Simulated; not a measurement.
# CuC2N2S2, PBE with spin-orbit coupling: a self-consistent calculation at fixed positions

Program: an electronic-structure code (development build), plane waves with its own PAW datasets. The cell is strained, with displaced atoms. It was generated, and needn't be a real material.

## Input

Lengths are in Å, energies in eV and positions fractional. Keys for the starting density, mixing and convergence are left out.

```yaml
crystal:
  lattice:
    - [3.947909, 0.044962, 0.003116]
    - [1.733626, 5.290388, -0.039571]
    - [0.542921, 1.082134, 5.839815]
  atoms:
    - { symbol: Cu, position: [0.990241, 0.999296, 0.999809], spin: 1, spin_axis: [0.09103, 0.18144, 0.97918] }
    - { symbol: C, position: [0.229828, 0.513766, 0.796313] }
    - { symbol: C, position: [0.77642, 0.491499, 0.201143] }
    - { symbol: "N", position: [0.836737, 0.287272, 0.151844] }
    - { symbol: "N", position: [0.160738, 0.713991, 0.837829] }
    - { symbol: S, position: [0.325115, 0.217021, 0.723486] }
    - { symbol: S, position: [0.670755, 0.766514, 0.289563] }
kpoints:
  mp_grid: { grid: [5, 4, 3], shift: [0.5, 0.5, 0.5] }
magnetization:
  noncollinear: true
  spin_orbit: true
scf:
  occupations: { method: gaussian, width: 0.0163 }
hamiltonian:
  pseudopotentials: { kind: paw_fr }
  xc: pbe
basis:
  ecutwfc: 420
```

## Result

- Free energy: -9697.2401 eV per cell, -1385.3200 eV per atom (its zero depends on the PAW datasets)
- Energy extrapolated to zero smearing: -9697.2401 eV per cell
- Valence electrons: 49
- k-points at the start of the run: 60
- Spin: spinor wavefunctions, with every site's spin moment under 0.01 μB

Electrons near each atom are the smooth valence density's integral over a sphere (radii in Å: Cu 1.40, C 1.06, N 1.02, S 1.32). The spheres may overlap, only waves up to 11 Å⁻¹ are summed, and the values aren't ionic charges.

| Atom | Electrons |
|---|---|
| Cu 1 | 18.81 |
| C 2 | 4.92 |
| C 3 | 4.85 |
| N 4 | 5.36 |
| N 5 | 5.46 |
| S 6 | 5.51 |
| S 7 | 5.64 |

Long-wave Fourier components of the smooth valence density, as the integral over the cell of the density times exp(-iG·r), in electrons:

| h k l | d, Å | Re | Im |
|---|---|---|---|
| 0 0 1 | 5.848 | 22.4 | 0.26 |
| 0 1 0 | 5.191 | 10.0 | 0.24 |
| 0 1 1 | 4.267 | 14.0 | -0.02 |
| 1 0 0 | 3.736 | 17.4 | 0.95 |
| 1 1 0 | 3.611 | 14.2 | 0.65 |
| 0 1 -1 | 3.585 | 13.0 | -0.73 |
| 1 1 1 | 3.308 | 8.09 | 1.08 |
| 1 0 1 | 3.197 | 31.8 | 1.02 |
| 1 0 -1 | 3.101 | 3.38 | 0.82 |
| 0 0 2 | 2.924 | 3.71 | 0.19 |
| 1 1 -1 | 2.881 | 26.9 | 0.81 |
| 0 1 2 | 2.760 | 9.71 | -0.18 |
| 1 -1 0 | 2.664 | 10.4 | 0.58 |
| 0 2 0 | 2.595 | 7.98 | -0.41 |

This state isn't known to be the ground state.
